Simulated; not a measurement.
# Cr3Si6, PBE: a self-consistent calculation at fixed positions

Program: an electronic-structure code (development build), plane waves with its own PAW datasets. The cell is strained, with displaced atoms. It was generated, and needn't be a real material.

## Input

Lengths are in Å, energies in eV and positions fractional. Keys for the starting density, mixing and convergence are left out.

```yaml
crystal:
  lattice:
    - [4.502368, 0.019245, -0.042754]
    - [-2.234517, 3.897648, 0.022051]
    - [-0.061456, 0.001119, 6.421389]
  atoms:
    - { symbol: Cr, position: [0.510994, 0.54716, 0.189401] }
    - { symbol: Cr, position: [0.985961, 0.504749, 0.869618] }
    - { symbol: Cr, position: [0.466507, 0.984411, 0.505313] }
    - { symbol: Si, position: [0.163911, 0.279731, 0.51713] }
    - { symbol: Si, position: [0.835166, 0.230753, 0.184039] }
    - { symbol: Si, position: [0.698029, 0.822054, 0.835436] }
    - { symbol: Si, position: [0.806244, 0.682813, 0.488554] }
    - { symbol: Si, position: [0.189368, 0.823384, 0.192151] }
    - { symbol: Si, position: [0.358583, 0.127032, 0.856814] }
kpoints:
  mp_grid: { grid: [5, 5, 3], shift: [0.5, 0.0, 0.5] }
magnetization:
  spin_polarized: false
scf:
  occupations: { method: fermi_dirac, width: 0.072 }
  lower_state_search: "off"
hamiltonian:
  pseudopotentials: { kind: paw }
  xc: pbe
basis:
  ecutwfc: 420
```

## Result

- Free energy: -13949.0613 eV per cell, -1549.8957 eV per atom (its zero depends on the PAW datasets)
- Energy extrapolated to zero smearing: -13949.0487 eV per cell
- Valence electrons: 66
- k-points at the start of the run: 38
- Spin: not polarised

Electrons near each atom are the smooth valence density's integral over a sphere (radii in Å: Cr 1.40, Si 1.40). The spheres may overlap, only waves up to 11 Å⁻¹ are summed, and the values aren't ionic charges.

| Atom | Electrons |
|---|---|
| Cr 1 | 13.98 |
| Cr 2 | 13.89 |
| Cr 3 | 13.96 |
| Si 4 | 3.76 |
| Si 5 | 3.88 |
| Si 6 | 3.71 |
| Si 7 | 3.97 |
| Si 8 | 4.07 |
| Si 9 | 3.76 |

Long-wave Fourier components of the smooth valence density, as the integral over the cell of the density times exp(-iG·r), in electrons:

| h k l | d, Å | Re | Im |
|---|---|---|---|
| 0 0 1 | 6.420 | 0.41 | -2.65 |
| 1 0 0 | 3.915 | -9.20 | -0.22 |
| 0 1 0 | 3.907 | -8.39 | 4.71 |
| 1 -1 0 | 3.886 | -9.48 | -0.96 |
| 1 0 -1 | 3.367 | 11.7 | -11.3 |
| 1 -1 -1 | 3.350 | 1.59 | 14.7 |
| 0 1 1 | 3.338 | -16.1 | 2.83 |
| 0 1 -1 | 3.337 | -20.9 | -2.24 |
| 1 0 1 | 3.319 | 11.4 | 17.1 |
| 1 -1 1 | 3.300 | 7.51 | -13.0 |
| 0 0 2 | 3.210 | 1.85 | 2.91 |
| 1 0 -2 | 2.503 | -1.62 | -15.7 |
| 1 -1 -2 | 2.496 | -14.8 | 9.96 |
| 0 1 2 | 2.481 | 14.7 | -4.12 |

This state isn't known to be the ground state. Spin polarisation was switched off, and a magnetic state may lie much lower.
